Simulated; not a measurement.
# F6NaYK2, PBE: a self-consistent calculation at fixed positions

Program: an electronic-structure code (development build), plane waves with its own PAW datasets. The cell is a known structure type with other elements put in, at an estimated volume. It was generated, and needn't be a real material.

## Input

Lengths are in Å, energies in eV and positions fractional. Keys for the starting density, mixing and convergence are left out.

```yaml
crystal:
  lattice:
    - [0.0, 4.356665, 4.356665]
    - [4.356665, 0.0, 4.356665]
    - [4.356665, 4.356665, 0.0]
  atoms:
    - { symbol: F, position: [0.756, 0.244, 0.244] }
    - { symbol: F, position: [0.244, 0.756, 0.244] }
    - { symbol: F, position: [0.244, 0.756, 0.756] }
    - { symbol: F, position: [0.756, 0.244, 0.756] }
    - { symbol: F, position: [0.244, 0.244, 0.756] }
    - { symbol: F, position: [0.756, 0.756, 0.244] }
    - { symbol: Na, position: [0.5, 0.5, 0.5] }
    - { symbol: "Y", position: [0.0, 0.0, 0.0] }
    - { symbol: K, position: [0.25, 0.25, 0.25] }
    - { symbol: K, position: [0.75, 0.75, 0.75] }
kpoints:
  mp_grid: { grid: [4, 4, 4], shift: [0.0, 0.0, 0.0] }
magnetization:
  spin_polarized: false
scf:
  occupations: { method: fermi_dirac, width: 0.0867 }
  lower_state_search: "off"
hamiltonian:
  pseudopotentials: { kind: paw }
  xc: pbe
basis:
  ecutwfc: 420
```

## Result

- Free energy: -13277.1503 eV per cell, -1327.7150 eV per atom (its zero depends on the PAW datasets)
- Energy extrapolated to zero smearing: -13277.1503 eV per cell
- Valence electrons: 80
- k-points at the start of the run: 8
- Spin: not polarised

Electrons near each atom are the smooth valence density's integral over a sphere (radii in Å: F 0.96, Na 1.40, Y 1.40, K 1.40). The spheres may overlap, only waves up to 11 Å⁻¹ are summed, and the values aren't ionic charges.

| Atom | Electrons |
|---|---|
| F 1 | 6.73 |
| F 2 | 6.73 |
| F 3 | 6.73 |
| F 4 | 6.73 |
| F 5 | 6.73 |
| F 6 | 6.73 |
| Na 7 | 8.56 |
| Y 8 | 9.30 |
| K 9 | 7.79 |
| K 10 | 7.79 |

Long-wave Fourier components of the smooth valence density, as its integral over the cell times exp(-iG·r), in electrons:

| h k l | d, Å | Re | Im |
|---|---|---|---|
| 0 0 1 | 5.031 | 1.57 | 0.00 |
| 0 1 0 | 5.031 | 1.57 | 0.00 |
| 1 0 0 | 5.031 | 1.57 | 0.00 |
| 1 1 1 | 5.031 | 1.57 | 0.00 |
| 0 1 1 | 4.357 | 14.6 | 0.00 |
| 1 0 1 | 4.357 | 14.6 | 0.00 |
| 1 1 0 | 4.357 | 14.6 | 0.00 |
| 0 1 -1 | 3.081 | 11.3 | 0.00 |
| 1 0 -1 | 3.081 | 11.3 | 0.00 |
| 1 1 2 | 3.081 | 11.3 | 0.00 |
| 1 2 1 | 3.081 | 11.3 | 0.00 |
| 1 -1 0 | 3.081 | 11.3 | 0.00 |
| 2 1 1 | 3.081 | 11.3 | 0.00 |
| 0 1 2 | 2.627 | -2.14 | 0.00 |

This state isn't known to be the ground state.
